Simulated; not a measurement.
# Ta2O5, r2SCAN: a self-consistent calculation at fixed positions

Program: an electronic-structure code (development build), plane waves with its own PAW datasets. The cell is strained, with displaced atoms. It was generated, and needn't be a real material.

## Input

Lengths are in Å, energies in eV and positions fractional. Keys for the starting density, mixing and convergence are left out.

```yaml
crystal:
  lattice:
    - [2.65419161, 2.2927842, 0.06391284]
    - [2.60240483, -2.23519949, -0.02610929]
    - [1.79897525, -0.08637755, -5.46834111]
  atoms:
    - { symbol: Ta, position: [0.2133976, 0.20574675, 0.74272828] }
    - { symbol: Ta, position: [0.77913498, 0.77697874, 0.25944912] }
    - { symbol: O, position: [0.37365685, 0.02083156, 0.05506754] }
    - { symbol: O, position: [0.97251417, 0.66007762, 0.93709608] }
    - { symbol: O, position: [0.78374817, 0.43632839, 0.65308482] }
    - { symbol: O, position: [0.58766296, 0.19019689, 0.33581114] }
    - { symbol: O, position: [0.19384263, 0.80286196, 0.49737569] }
kpoints:
  mp_grid: { grid: [5, 5, 4], shift: [0.0, 0.5, 0.5] }
magnetization:
  spin_polarized: false
scf:
  occupations: { method: methfessel_paxton, width: 0.0228 }
  lower_state_search: "off"
hamiltonian:
  pseudopotentials: { kind: paw }
  xc: r2scan
basis:
  ecutwfc: 500
```

## Result

- Free energy: -22731.9106 eV per cell, -3247.4158 eV per atom (its zero depends on the PAW datasets)
- Energy extrapolated to zero smearing: -22731.9106 eV per cell
- Valence electrons: 56
- k-points at the start of the run: 50
- Spin: not polarised

Electrons near each atom are the smooth valence density's integral over a sphere (radii in Å: Ta 1.40, O 0.95). The spheres may overlap, only waves up to 11 Å⁻¹ are summed, and the values aren't ionic charges.

| Atom | Electrons |
|---|---|
| Ta 1 | 12.14 |
| Ta 2 | 12.65 |
| O 3 | 5.91 |
| O 4 | 5.89 |
| O 5 | 6.03 |
| O 6 | 6.19 |
| O 7 | 5.86 |

Long-wave Fourier components of the smooth valence density, as its integral over the cell times exp(-iG·r), in electrons:

| h k l | d, Å | Re | Im |
|---|---|---|---|
| 0 0 1 | 5.478 | -2.22 | -0.04 |
| 1 0 0 | 3.413 | 2.95 | 0.19 |
| 0 1 0 | 3.301 | 4.24 | 1.87 |
| 0 1 1 | 3.169 | 11.3 | -5.04 |
| 1 0 1 | 3.163 | 11.0 | 5.40 |
| 0 0 2 | 2.739 | -4.38 | 0.37 |
| 1 0 -1 | 2.688 | -7.51 | -8.51 |
| 1 1 1 | 2.596 | -0.85 | 0.94 |
| 0 1 -1 | 2.577 | -5.38 | 7.71 |
| 1 1 0 | 2.502 | -9.63 | -0.11 |
| 0 1 2 | 2.397 | -0.97 | 8.48 |
| 1 0 2 | 2.352 | -0.23 | -6.79 |
| 1 -1 0 | 2.262 | -2.47 | -13.9 |
| 1 1 2 | 2.216 | -3.05 | 0.38 |

This state isn't known to be the ground state.
